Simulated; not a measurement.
# Ir2O4Mn3ZnN, r2SCAN: a self-consistent calculation at fixed positions

Program: an electronic-structure code (development build), plane waves with its own PAW datasets. The cell is a stack of two films. It was generated, and needn't be a real material.

## Input

Lengths are in Å, energies in eV and positions fractional. Keys for the starting density, mixing and convergence are left out.

```yaml
crystal:
  lattice:
    - [3.400758, 0.035903, 0.030025]
    - [0.051028, 4.783137, -0.021477]
    - [0.065731, -0.03308, 7.771816]
  atoms:
    - { symbol: Ir, position: [0.636635, 0.788649, 0.114863] }
    - { symbol: Ir, position: [0.134049, 0.301211, 0.348519] }
    - { symbol: O, position: [0.65683, 0.108242, 0.246233] }
    - { symbol: O, position: [0.088199, 0.983794, 0.037463] }
    - { symbol: O, position: [0.643848, 0.500929, 0.438859] }
    - { symbol: O, position: [0.145941, 0.57809, 0.226646] }
    - { symbol: Mn, position: [0.291903, 0.181017, 0.63859] }
    - { symbol: Mn, position: [0.758108, 0.942806, 0.814709] }
    - { symbol: Mn, position: [0.824544, 0.430015, 0.85504] }
    - { symbol: Zn, position: [0.227214, 0.687795, 0.636135] }
    - { symbol: "N", position: [0.788398, 0.225524, 0.60839] }
kpoints:
  mp_grid: { grid: [5, 4, 3], shift: [0.0, 0.5, 0.0] }
magnetization:
  spin_polarized: false
scf:
  occupations: { method: fermi_dirac }
  lower_state_search: "off"
hamiltonian:
  pseudopotentials: { kind: paw }
  xc: r2scan
basis:
  ecutwfc: 500
```

## Result

- Free energy: -41578.1121 eV per cell, -3779.8284 eV per atom (its zero depends on the PAW datasets)
- Energy extrapolated to zero smearing: -41577.9384 eV per cell
- Valence electrons: 120
- k-points at the start of the run: 30
- Spin: not polarised

Electrons near each atom are the smooth valence density's integral over a sphere (radii in Å: Ir 1.40, O 0.95, Mn 1.40, Zn 1.40, N 1.02). The spheres may overlap, only waves up to 11 Å⁻¹ are summed, and the values aren't ionic charges.

| Atom | Electrons |
|---|---|
| Ir 1 | 16.46 |
| Ir 2 | 17.04 |
| O 3 | 5.80 |
| O 4 | 5.69 |
| O 5 | 5.68 |
| O 6 | 6.00 |
| Mn 7 | 16.30 |
| Mn 8 | 14.99 |
| Mn 9 | 14.49 |
| Zn 10 | 11.52 |
| N 11 | 5.16 |

Long-wave Fourier components of the smooth valence density, as its integral over the cell times exp(-iG·r), in electrons:

| h k l | d, Å | Re | Im |
|---|---|---|---|
| 0 0 1 | 7.771 | -2.01 | 8.54 |
| 0 1 0 | 4.782 | 1.00 | -7.19 |
| 0 1 -1 | 4.089 | 8.00 | 13.7 |
| 0 1 1 | 4.056 | 11.8 | 25.0 |
| 0 0 2 | 3.885 | -17.7 | -5.90 |
| 1 0 0 | 3.400 | 6.16 | 6.50 |
| 1 0 1 | 3.135 | -3.93 | 26.3 |
| 1 0 -1 | 3.095 | 6.19 | 21.2 |
| 0 1 -2 | 3.029 | -17.9 | 17.1 |
| 0 1 2 | 3.002 | 13.4 | -9.16 |
| 1 1 0 | 2.799 | -13.7 | -3.02 |
| 1 -1 0 | 2.743 | 1.16 | 12.0 |
| 1 1 1 | 2.641 | -3.33 | 4.21 |
| 1 1 -1 | 2.626 | -0.48 | -9.50 |

This state isn't known to be the ground state.
